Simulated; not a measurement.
# Cd4P, PBE: a self-consistent calculation at fixed positions

Program: an electronic-structure code (development build), plane waves with its own PAW datasets. The system is an isolated atom, molecule or cluster in a periodic box.

## Input

Lengths are in Å, energies in eV and positions fractional. Keys for the starting density, mixing and convergence are left out.

```yaml
crystal:
  lattice:
    - [12.990861, 0.0, 0.0]
    - [0.0, 13.713002, 0.0]
    - [0.0, 0.0, 12.473132]
  atoms:
    - { symbol: Cd, position: [0.535536005, 0.455378492, 0.616790259] }
    - { symbol: P, position: [0.450773194, 0.522827189, 0.451990994] }
    - { symbol: Cd, position: [0.39641033, 0.651438413, 0.589995183] }
    - { symbol: Cd, position: [0.367937549, 0.348561587, 0.468525362] }
    - { symbol: Cd, position: [0.632062451, 0.522299116, 0.383209741] }
kpoints:
  mp_grid: { grid: [1, 1, 1], shift: [0.0, 0.0, 0.0] }
magnetization:
  spin_polarized: false
scf:
  occupations: { method: methfessel_paxton, width: 0.0134 }
  lower_state_search: "off"
hamiltonian:
  pseudopotentials: { kind: paw }
  xc: pbe
total_charge: -1
basis:
  ecutwfc: 420
```

## Result

- Free energy: -33770.4609 eV per cell, -6754.0922 eV per atom (its zero depends on the PAW datasets)
- Energy extrapolated to zero smearing: -33770.4586 eV per cell
- Valence electrons: 86
- k-points at the start of the run: 1
- Spin: not polarised

Electrons near each atom are the smooth valence density's integral over a sphere (radii in Å: Cd 1.40, P 1.39). The spheres may overlap, only waves up to 11 Å⁻¹ are summed, and the values aren't ionic charges.

| Atom | Electrons |
|---|---|
| Cd 1 | 18.70 |
| P 2 | 4.46 |
| Cd 3 | 18.67 |
| Cd 4 | 18.65 |
| Cd 5 | 18.68 |

Long-wave Fourier components of the smooth valence density, as its integral over the cell times exp(-iG·r), in electrons:

| h k l | d, Å | Re | Im |
|---|---|---|---|
| 0 1 0 | 13.713 | -66.0 | -2.04 |
| 1 0 0 | 12.991 | -65.8 | -9.08 |
| 0 0 1 | 12.473 | -69.4 | 5.22 |
| 1 1 0 | 9.431 | 48.7 | -1.01 |
| 1 -1 0 | 9.431 | 54.0 | -2.73 |
| 0 1 1 | 9.227 | 46.3 | 1.52 |
| 0 1 -1 | 9.227 | 58.0 | 5.45 |
| 1 0 1 | 8.997 | 62.5 | 3.19 |
| 1 0 -1 | 8.997 | 43.2 | 19.6 |
| 1 1 1 | 7.523 | -41.0 | 11.3 |
| 1 1 -1 | 7.523 | -32.5 | -17.8 |
| 1 -1 1 | 7.523 | -55.8 | -3.72 |
| 1 -1 -1 | 7.523 | -32.3 | 4.11 |
| 0 2 0 | 6.856 | 25.0 | 3.45 |

This state isn't known to be the ground state.
